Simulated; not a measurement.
# CRh2B2Ce, PBE: a self-consistent calculation at fixed positions

Program: an electronic-structure code (development build), plane waves with its own PAW datasets. The cell is strained, with displaced atoms. It was generated, and needn't be a real material.

## Input

Lengths are in Å, energies in eV and positions fractional. Keys for the starting density, mixing and convergence are left out.

```yaml
crystal:
  lattice:
    - [-0.03013, 3.726714, 0.121378]
    - [4.05637, -0.03013, -0.068473]
    - [2.103776, 1.687592, -4.970656]
  atoms:
    - { symbol: C, position: [0.003583, 0.988413, 0.009506] }
    - { symbol: Rh, position: [0.752633, 0.24664, 0.493329] }
    - { symbol: Rh, position: [0.244208, 0.760322, 0.49074] }
    - { symbol: B, position: [0.139783, 0.134644, 0.705727] }
    - { symbol: B, position: [0.875433, 0.858069, 0.279014] }
    - { symbol: Ce, position: [0.511317, 0.498426, 0.999183] }
kpoints:
  mp_grid: { grid: [5, 5, 4], shift: [0.0, 0.0, 0.0] }
magnetization:
  spin_polarized: false
scf:
  occupations: { method: fermi_dirac }
  lower_state_search: "off"
hamiltonian:
  pseudopotentials: { kind: paw }
  xc: pbe
basis:
  ecutwfc: 420
```

## Result

- Free energy: -19947.2237 eV per cell, -3324.5373 eV per atom (its zero depends on the PAW datasets)
- Energy extrapolated to zero smearing: -19947.1516 eV per cell
- Valence electrons: 56
- k-points at the start of the run: 51
- Spin: not polarised

Electrons near each atom are the smooth valence density's integral over a sphere (radii in Å: C 1.06, Rh 1.40, B 1.15, Ce 1.40). The spheres may overlap, only waves up to 11 Å⁻¹ are summed, and the values aren't ionic charges.

| Atom | Electrons |
|---|---|
| C 1 | 4.33 |
| Rh 2 | 16.62 |
| Rh 3 | 16.64 |
| B 4 | 3.37 |
| B 5 | 3.80 |
| Ce 6 | 9.34 |

Long-wave Fourier components of the smooth valence density, as its integral over the cell times exp(-iG·r), in electrons:

| h k l | d, Å | Re | Im |
|---|---|---|---|
| 0 0 1 | 4.987 | -18.0 | -1.64 |
| 0 1 1 | 3.801 | -2.10 | 0.06 |
| 0 1 0 | 3.712 | 0.13 | 0.20 |
| 1 0 0 | 3.562 | -0.06 | 0.27 |
| 1 0 1 | 3.415 | -1.79 | 0.08 |
| 1 -1 0 | 2.760 | -11.3 | -1.35 |
| 1 1 1 | 2.723 | -11.3 | -0.94 |
| 0 1 2 | 2.615 | -2.84 | -0.40 |
| 1 0 -1 | 2.562 | -3.41 | 0.56 |
| 0 1 -1 | 2.529 | -3.93 | 0.41 |
| 0 0 2 | 2.494 | 21.0 | 1.37 |
| 1 -1 -1 | 2.491 | 22.5 | -0.55 |
| 1 1 0 | 2.414 | 21.7 | -0.22 |
| 1 0 2 | 2.404 | -1.88 | -0.13 |

This state isn't known to be the ground state.
